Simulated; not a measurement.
# Ga4Sr4Sn4, a composed functional: a self-consistent calculation at fixed positions

Program: an electronic-structure code (development build), plane waves with its own PAW datasets. The cell matches entry 1539879 of the Crystallography Open Database, at 0.976 times its volume per atom.

## Input

Lengths are in Å, energies in eV and positions fractional. Keys for the starting density, mixing and convergence are left out.

```yaml
crystal:
  lattice:
    - [4.515645, 0.0, 0.0]
    - [-2.257823, 3.910666, 0.0]
    - [0.0, 0.0, 18.514938]
  atoms:
    - { symbol: Ga, position: [0.3333, 0.6667, 0.1617] }
    - { symbol: Ga, position: [0.6666, 0.3333, 0.6617] }
    - { symbol: Ga, position: [0.3333, 0.6667, 0.3383] }
    - { symbol: Ga, position: [0.6667, 0.3334, 0.8383] }
    - { symbol: Sr, position: [0.0, 0.0, 0.0] }
    - { symbol: Sr, position: [0.0, 0.0, 0.5] }
    - { symbol: Sn, position: [0.3333, 0.6667, 0.6162] }
    - { symbol: Sn, position: [0.6666, 0.3333, 0.1162] }
    - { symbol: Sn, position: [0.3333, 0.6667, 0.8838] }
    - { symbol: Sn, position: [0.6667, 0.3334, 0.3838] }
    - { symbol: Sr, position: [0.0, 0.0, 0.25] }
    - { symbol: Sr, position: [0.0, 0.0, 0.75] }
kpoints:
  mp_grid: { grid: [5, 5, 1], shift: [0.0, 0.0, 0.0] }
magnetization:
  spin_polarized: false
scf:
  occupations: { method: cold, width: 0.0596 }
  lower_state_search: "off"
hamiltonian:
  pseudopotentials: { kind: paw }
  xc: { exchange: { slater: 0.87, rpbe: 0.13 }, correlation: pbe }
basis:
  ecutwfc: 420
```

## Result

- Free energy: -51840.8724 eV per cell, -4320.0727 eV per atom (its zero depends on the PAW datasets)
- Energy extrapolated to zero smearing: -51840.8702 eV per cell
- Valence electrons: 148
- k-points at the start of the run: 9
- Spin: not polarised

Electrons near each atom are the smooth valence density's integral over a sphere (radii in Å: Ga 1.40, Sr 1.40, Sn 1.40). The spheres may overlap, only waves up to 11 Å⁻¹ are summed, and the values aren't ionic charges.

| Atom | Electrons |
|---|---|
| Ga 1 | 11.99 |
| Ga 2 | 11.99 |
| Ga 3 | 11.99 |
| Ga 4 | 11.99 |
| Sr 5 | 8.01 |
| Sr 6 | 8.01 |
| Sn 7 | 12.34 |
| Sn 8 | 12.34 |
| Sn 9 | 12.34 |
| Sn 10 | 12.34 |
| Sr 11 | 8.17 |
| Sr 12 | 8.17 |

Long-wave Fourier components of the smooth valence density, as its integral over the cell times exp(-iG·r), in electrons:

| h k l | d, Å | Re | Im |
|---|---|---|---|
| 0 0 2 | 9.258 | -16.4 | 0.00 |
| 0 0 4 | 4.629 | -41.2 | 0.00 |
| 0 1 0 | 3.911 | -16.5 | 0.01 |
| 1 0 0 | 3.911 | -16.5 | -0.01 |
| 1 -1 0 | 3.911 | -16.5 | -0.01 |
| 0 1 1 | 3.826 | 7.42 | 0.00 |
| 0 1 -1 | 3.826 | -7.41 | 0.00 |
| 1 0 1 | 3.826 | -7.42 | 0.00 |
| 1 0 -1 | 3.826 | 7.41 | 0.00 |
| 1 -1 1 | 3.826 | 7.41 | 0.00 |
| 1 -1 -1 | 3.826 | -7.41 | 0.00 |
| 0 1 2 | 3.602 | 6.67 | -0.01 |
| 0 1 -2 | 3.602 | 6.68 | 0.01 |
| 1 0 2 | 3.602 | 6.67 | 0.01 |

This state isn't known to be the ground state.
